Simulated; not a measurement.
# VKF3, a composed functional: a self-consistent calculation at fixed positions

Program: an electronic-structure code (development build), plane waves with its own PAW datasets. The cell is a known structure type with other elements put in, at an estimated volume. It was generated, and needn't be a real material.

## Input

Lengths are in Å, energies in eV and positions fractional. Keys for the starting density, mixing and convergence are left out.

```yaml
crystal:
  lattice:
    - [4.201037, 0.0, 0.0]
    - [0.0, 4.201037, 0.0]
    - [0.0, 0.0, 4.201037]
  atoms:
    - { symbol: V, position: [0.0, 0.0, 0.0], spin: 2.0 }
    - { symbol: K, position: [0.5, 0.5, 0.5], spin: 0.0 }
    - { symbol: F, position: [0.5, 0.0, 0.0], spin: 0.0 }
    - { symbol: F, position: [0.0, 0.5, 0.0], spin: 0.0 }
    - { symbol: F, position: [0.0, 0.0, 0.5], spin: 0.0 }
kpoints:
  mp_grid: { grid: [3, 3, 3], shift: [0, 0, 0] }
magnetization:
  spin_polarized: true
scf:
  occupations: { method: fermi_dirac }
hamiltonian:
  pseudopotentials: { kind: paw }
  xc: { preset: r2scan0, exx: 0.179 }
basis:
  ecutwfc: 500
```

## Result

The hybrid ran on the mesh above. Its free energy and density were then corrected to a 4×4×4 mesh, by adding the change that an r2SCAN run showed between the two meshes.

- Free energy: -6894.0718 eV per cell, -1378.8144 eV per atom (its zero depends on the PAW datasets)
- Valence electrons: 43
- k-points at the start of the run: 4
- Spin: collinear
- Total spin moment of the cell: about 3.0 μB

Electrons near each atom are the smooth valence density's integral over a sphere (radii in Å: V 1.40, K 1.40, F 0.96). The spheres may overlap, only waves up to 11 Å⁻¹ are summed, and the values aren't ionic charges. The spin moments are the program's own, from other spheres that don't overlap.

| Atom | Electrons | Spin moment, μB |
|---|---|---|
| V 1 | 12.13 | 2.31 |
| K 2 | 7.79 | 0.00 |
| F 3 | 6.77 | 0.03 |
| F 4 | 6.77 | 0.03 |
| F 5 | 6.77 | 0.03 |

Long-wave Fourier components of the smooth valence density, as its integral over the cell times exp(-iG·r), in electrons:

| h k l | d, Å | Re | Im |
|---|---|---|---|
| 0 0 1 | 4.201 | 9.91 | 0.00 |
| 0 1 0 | 4.201 | 9.91 | 0.00 |
| 1 0 0 | 4.201 | 9.91 | 0.00 |
| 0 1 1 | 2.971 | 7.79 | 0.00 |
| 0 1 -1 | 2.971 | 7.79 | 0.00 |
| 1 0 1 | 2.971 | 7.79 | 0.00 |
| 1 0 -1 | 2.971 | 7.79 | 0.00 |
| 1 1 0 | 2.971 | 7.79 | 0.00 |
| 1 -1 0 | 2.971 | 7.79 | 0.00 |
| 1 1 1 | 2.425 | -11.3 | 0.00 |
| 1 1 -1 | 2.425 | -11.3 | 0.00 |
| 1 -1 1 | 2.425 | -11.3 | 0.00 |
| 1 -1 -1 | 2.425 | -11.3 | 0.00 |
| 0 0 2 | 2.100 | 22.1 | 0.00 |

This state isn't known to be the ground state. A hybrid can settle in a wrong state on a partly filled d or f shell, so these values are doubtful.
